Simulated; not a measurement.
# Ti2F4Se, r2SCAN: a self-consistent calculation at fixed positions

Program: an electronic-structure code (development build), plane waves with its own PAW datasets. The cell is a crystal's, with a point defect. It was generated, and needn't be a real material.

## Input

Lengths are in Å, energies in eV and positions fractional. Keys for the starting density, mixing and convergence are left out.

```yaml
crystal:
  lattice:
    - [-2.906716, 5.711528, 2.803668]
    - [2.788467, -0.014417, 2.714253]
    - [2.818113, 2.833494, -0.044063]
  atoms:
    - { symbol: Ti, position: [0.987901, 0.016901, 0.943421] }
    - { symbol: Ti, position: [0.50373, 0.483525, 0.078425] }
    - { symbol: F, position: [0.151487, 0.356893, 0.286273] }
    - { symbol: F, position: [0.617949, 0.903092, 0.244629] }
    - { symbol: F, position: [0.394258, 0.069128, 0.756884] }
    - { symbol: F, position: [0.89621, 0.612228, 0.790312] }
    - { symbol: Se, position: [0.216764, 0.771604, 0.391468] }
kpoints:
  mp_grid: { grid: [3, 5, 6], shift: [0.0, 0.5, 0.5] }
magnetization:
  spin_polarized: false
scf:
  occupations: { method: gaussian, width: 0.2223 }
  lower_state_search: "off"
hamiltonian:
  pseudopotentials: { kind: paw }
  xc: r2scan
basis:
  ecutwfc: 500
```

## Result

- Free energy: -13724.8094 eV per cell, -1960.6871 eV per atom (its zero depends on the PAW datasets)
- Energy extrapolated to zero smearing: -13724.7195 eV per cell
- Valence electrons: 68
- k-points at the start of the run: 45
- Spin: not polarised

Electrons near each atom are the smooth valence density's integral over a sphere (radii in Å: Ti 1.40, F 0.96, Se 1.40). The spheres may overlap, only waves up to 11 Å⁻¹ are summed, and the values aren't ionic charges.

| Atom | Electrons |
|---|---|
| Ti 1 | 10.74 |
| Ti 2 | 10.62 |
| F 3 | 6.83 |
| F 4 | 6.73 |
| F 5 | 6.76 |
| F 6 | 6.77 |
| Se 7 | 15.54 |

Long-wave Fourier components of the smooth valence density, as its integral over the cell times exp(-iG·r), in electrons:

| h k l | d, Å | Re | Im |
|---|---|---|---|
| 1 0 0 | 6.587 | 1.96 | -14.3 |
| 1 0 1 | 3.423 | -9.14 | 17.6 |
| 0 1 1 | 3.369 | 4.29 | -3.43 |
| 0 1 0 | 3.318 | 3.63 | 9.98 |
| 2 0 0 | 3.293 | 6.44 | -3.89 |
| 0 0 1 | 3.271 | 5.69 | -8.25 |
| 1 -1 0 | 3.223 | 0.88 | -3.09 |
| 1 1 1 | 3.202 | 7.29 | -8.39 |
| 2 0 1 | 2.848 | -2.51 | 15.3 |
| 1 -1 -1 | 2.832 | 2.72 | -0.84 |
| 1 1 0 | 2.758 | 3.20 | 1.16 |
| 1 0 -1 | 2.602 | 5.48 | 4.84 |
| 2 -1 0 | 2.601 | -1.87 | 8.57 |
| 2 1 1 | 2.556 | -8.96 | 7.67 |

This state isn't known to be the ground state.
